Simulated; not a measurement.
# Sn3As3Er3, r2SCAN: a self-consistent calculation at fixed positions

Program: an electronic-structure code (development build), plane waves with its own PAW datasets. The cell is a known structure type with other elements put in, at an estimated volume. It was generated, and needn't be a real material.

## Input

Lengths are in Å, energies in eV and positions fractional. Keys for the starting density, mixing and convergence are left out.

```yaml
crystal:
  lattice:
    - [7.862991, 0.0, 0.0]
    - [-3.931495, 6.80955, 0.0]
    - [0.0, 0.0, 3.884628]
  atoms:
    - { symbol: Sn, position: [0.2642, 0.0, 0.5] }
    - { symbol: Sn, position: [0.7358, 0.7358, 0.5] }
    - { symbol: Sn, position: [0.0, 0.2642, 0.5] }
    - { symbol: As, position: [0.6667, 0.3333, 0.5] }
    - { symbol: As, position: [0.3333, 0.6667, 0.5] }
    - { symbol: Er, position: [0.59722, 0.0, 0.0] }
    - { symbol: Er, position: [0.40278, 0.40278, 0.0] }
    - { symbol: Er, position: [0.0, 0.59722, 0.0] }
    - { symbol: As, position: [0.0, 0.0, 0.0] }
kpoints:
  mp_grid: { grid: [3, 3, 5], shift: [0.0, 0.0, 0.5] }
magnetization:
  spin_polarized: false
scf:
  occupations: { method: fermi_dirac }
  lower_state_search: standard
hamiltonian:
  pseudopotentials: { kind: paw }
  xc: r2scan
basis:
  ecutwfc: 500
```

## Result

- Free energy: -69005.4144 eV per cell, -7667.2683 eV per atom (its zero depends on the PAW datasets)
- Energy extrapolated to zero smearing: -69004.8445 eV per cell
- Valence electrons: 153
- k-points at the start of the run: 23 (the crystal's symmetry wasn't imposed)
- Spin: not polarised

Electrons near each atom are the smooth valence density's integral over a sphere (radii in Å: Sn 1.40, As 1.40, Er 1.40). The spheres may overlap, only waves up to 11 Å⁻¹ are summed, and the values aren't ionic charges.

| Atom | Electrons |
|---|---|
| Sn 1 | 12.27 |
| Sn 2 | 12.28 |
| Sn 3 | 12.27 |
| As 4 | 14.16 |
| As 5 | 14.16 |
| Er 6 | 19.99 |
| Er 7 | 19.99 |
| Er 8 | 19.99 |
| As 9 | 14.16 |

Long-wave Fourier components of the smooth valence density, as its integral over the cell times exp(-iG·r), in electrons:

| h k l | d, Å | Re | Im |
|---|---|---|---|
| 1 0 0 | 6.810 | -2.61 | 0.00 |
| 0 1 0 | 6.810 | -2.61 | 0.00 |
| 1 -1 0 | 6.809 | -2.62 | 0.00 |
| 1 1 0 | 3.932 | 1.81 | 13.6 |
| 2 -1 0 | 3.932 | 1.81 | -13.6 |
| 1 -2 0 | 3.932 | 1.81 | 13.6 |
| 0 0 1 | 3.885 | 8.95 | 0.00 |
| 2 0 0 | 3.405 | 17.6 | 0.00 |
| 0 2 0 | 3.405 | 17.6 | 0.00 |
| 2 -2 0 | 3.405 | 17.6 | 0.00 |
| 1 0 1 | 3.374 | 4.41 | 0.00 |
| 1 0 -1 | 3.374 | 4.41 | 0.00 |
| 0 1 1 | 3.374 | 4.41 | 0.00 |
| 0 1 -1 | 3.374 | 4.41 | 0.00 |

This state isn't known to be the ground state.
